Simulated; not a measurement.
# Cu2Ir4S8, PBE: a self-consistent calculation at fixed positions

Program: an electronic-structure code (development build), plane waves with its own PAW datasets. The cell is strained, with displaced atoms. It was generated, and needn't be a real material.

## Input

Lengths are in Å, energies in eV and positions fractional. Keys for the starting density, mixing and convergence are left out.

```yaml
crystal:
  lattice:
    - [0.166327, 6.84467, 0.040102]
    - [7.08171, 0.166327, 0.098442]
    - [3.552131, 3.476214, -5.172251]
  atoms:
    - { symbol: Cu, position: [0.008697, 0.994196, 0.004752] }
    - { symbol: Cu, position: [0.749251, 0.249403, 0.50232] }
    - { symbol: Ir, position: [0.869834, 0.626749, 0.757275] }
    - { symbol: Ir, position: [0.374401, 0.627465, 0.245141] }
    - { symbol: Ir, position: [0.368647, 0.623856, 0.753529] }
    - { symbol: Ir, position: [0.387285, 0.127886, 0.241695] }
    - { symbol: S, position: [0.631731, 0.39441, 0.216724] }
    - { symbol: S, position: [0.144082, 0.404053, 0.711483] }
    - { symbol: S, position: [0.168208, 0.389116, 0.208667] }
    - { symbol: S, position: [0.138811, 0.881068, 0.716592] }
    - { symbol: S, position: [0.120569, 0.864342, 0.281457] }
    - { symbol: S, position: [0.607684, 0.374501, 0.780537] }
    - { symbol: S, position: [0.596364, 0.862513, 0.283726] }
    - { symbol: S, position: [0.609038, 0.844751, 0.784657] }
kpoints:
  mp_grid: { grid: [3, 3, 4], shift: [0.5, 0.5, 0.5] }
magnetization:
  spin_polarized: false
scf:
  occupations: { method: fermi_dirac }
  lower_state_search: "off"
hamiltonian:
  pseudopotentials: { kind: paw }
  xc: pbe
basis:
  ecutwfc: 420
```

## Result

- Free energy: -68212.7153 eV per cell, -4872.3368 eV per atom (its zero depends on the PAW datasets)
- Energy extrapolated to zero smearing: -68212.5760 eV per cell
- Valence electrons: 154
- k-points at the start of the run: 18
- Spin: not polarised

Electrons near each atom are the smooth valence density's integral over a sphere (radii in Å: Cu 1.40, Ir 1.40, S 1.32). The spheres may overlap, only waves up to 11 Å⁻¹ are summed, and the values aren't ionic charges.

| Atom | Electrons |
|---|---|
| Cu 1 | 18.60 |
| Cu 2 | 18.53 |
| Ir 3 | 16.11 |
| Ir 4 | 16.10 |
| Ir 5 | 16.13 |
| Ir 6 | 16.14 |
| S 7 | 5.50 |
| S 8 | 5.43 |
| S 9 | 5.53 |
| S 10 | 5.47 |
| S 11 | 5.48 |
| S 12 | 5.48 |
| S 13 | 5.49 |
| S 14 | 5.51 |

Long-wave Fourier components of the smooth valence density, as its integral over the cell times exp(-iG·r), in electrons:

| h k l | d, Å | Re | Im |
|---|---|---|---|
| 0 1 0 | 5.938 | -5.39 | 6.14 |
| 0 1 1 | 5.790 | -6.04 | -5.03 |
| 1 0 0 | 5.755 | -6.50 | -5.87 |
| 1 0 1 | 5.700 | -5.54 | 4.26 |
| 0 0 1 | 5.240 | 2.19 | -0.25 |
| 1 1 1 | 5.038 | 0.17 | -0.73 |
| 1 -1 0 | 4.804 | -0.11 | -1.60 |
| 1 1 0 | 3.682 | 32.0 | 1.23 |
| 1 1 2 | 3.583 | 31.4 | -2.67 |
| 1 -1 1 | 3.561 | 31.4 | -1.61 |
| 0 2 1 | 3.537 | 31.1 | -0.68 |
| 1 -1 -1 | 3.522 | 31.5 | -2.04 |
| 2 0 1 | 3.419 | 30.7 | -3.17 |
| 0 1 -1 | 3.167 | 27.3 | 29.3 |

This state isn't known to be the ground state.
